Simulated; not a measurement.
# Zn4Ru3Al3, a composed functional: a self-consistent calculation at fixed positions

Program: an electronic-structure code (development build), plane waves with its own PAW datasets. The cell is a stack of two films. It was generated, and needn't be a real material.

## Input

Lengths are in Å, energies in eV and positions fractional. Keys for the starting density, mixing and convergence are left out.

```yaml
crystal:
  lattice:
    - [2.899218, -0.011849, 0.006135]
    - [-0.694734, 2.711996, -0.011077]
    - [0.042179, -0.070671, 19.928421]
  atoms:
    - { symbol: Zn, position: [0.551679, 0.966649, 0.040891] }
    - { symbol: Zn, position: [0.544297, 0.842055, 0.263462] }
    - { symbol: Zn, position: [0.911134, 0.576694, 0.141562] }
    - { symbol: Zn, position: [0.876887, 0.463452, 0.376732] }
    - { symbol: Ru, position: [0.249607, 0.516824, 0.474259] }
    - { symbol: Ru, position: [0.253182, 0.375061, 0.66019] }
    - { symbol: Ru, position: [0.086415, 0.357943, 0.8534] }
    - { symbol: Al, position: [0.68028, 0.925203, 0.569794] }
    - { symbol: Al, position: [0.660502, 0.933436, 0.762667] }
    - { symbol: Al, position: [0.703145, 0.840649, 0.946628] }
kpoints:
  mp_grid: { grid: [6, 7, 1], shift: [0.5, 0.5, 0.0] }
magnetization:
  spin_polarized: false
scf:
  occupations: { method: cold, width: 0.0538 }
  lower_state_search: "off"
hamiltonian:
  pseudopotentials: { kind: paw }
  xc: { exchange: { pbe: 0.3, rpbe: 0.7 }, correlation: lda }
basis:
  ecutwfc: 420
```

## Result

- Free energy: -32878.4700 eV per cell, -3287.8470 eV per atom (its zero depends on the PAW datasets)
- Energy extrapolated to zero smearing: -32878.4694 eV per cell
- Valence electrons: 105
- k-points at the start of the run: 21
- Spin: not polarised

Electrons near each atom are the smooth valence density's integral over a sphere (radii in Å: Zn 1.40, Ru 1.40, Al 1.40). The spheres may overlap, only waves up to 11 Å⁻¹ are summed, and the values aren't ionic charges.

| Atom | Electrons |
|---|---|
| Zn 1 | 11.56 |
| Zn 2 | 11.04 |
| Zn 3 | 11.14 |
| Zn 4 | 11.47 |
| Ru 5 | 15.29 |
| Ru 6 | 15.24 |
| Ru 7 | 15.35 |
| Al 8 | 2.49 |
| Al 9 | 2.40 |
| Al 10 | 2.73 |

Long-wave Fourier components of the smooth valence density, as its integral over the cell times exp(-iG·r), in electrons:

| h k l | d, Å | Re | Im |
|---|---|---|---|
| 0 0 1 | 19.928 | -4.67 | -3.92 |
| 0 0 2 | 9.964 | 1.53 | 2.31 |
| 0 0 3 | 6.643 | -3.31 | -7.85 |
| 0 0 4 | 4.982 | -12.2 | 3.17 |
| 0 0 5 | 3.986 | -8.76 | -30.9 |
| 0 0 6 | 3.321 | 19.4 | -1.54 |
| 0 0 7 | 2.847 | 4.06 | 5.05 |
| 1 0 0 | 2.806 | 4.35 | -7.04 |
| 1 0 1 | 2.779 | 17.7 | 18.1 |
| 1 0 -1 | 2.777 | -21.2 | 6.00 |
| 0 1 0 | 2.709 | -22.4 | -1.42 |
| 1 0 2 | 2.702 | -3.63 | 5.15 |
| 1 0 -2 | 2.699 | -0.85 | -12.9 |
| 0 1 -1 | 2.687 | -2.41 | 6.14 |

This state isn't known to be the ground state.
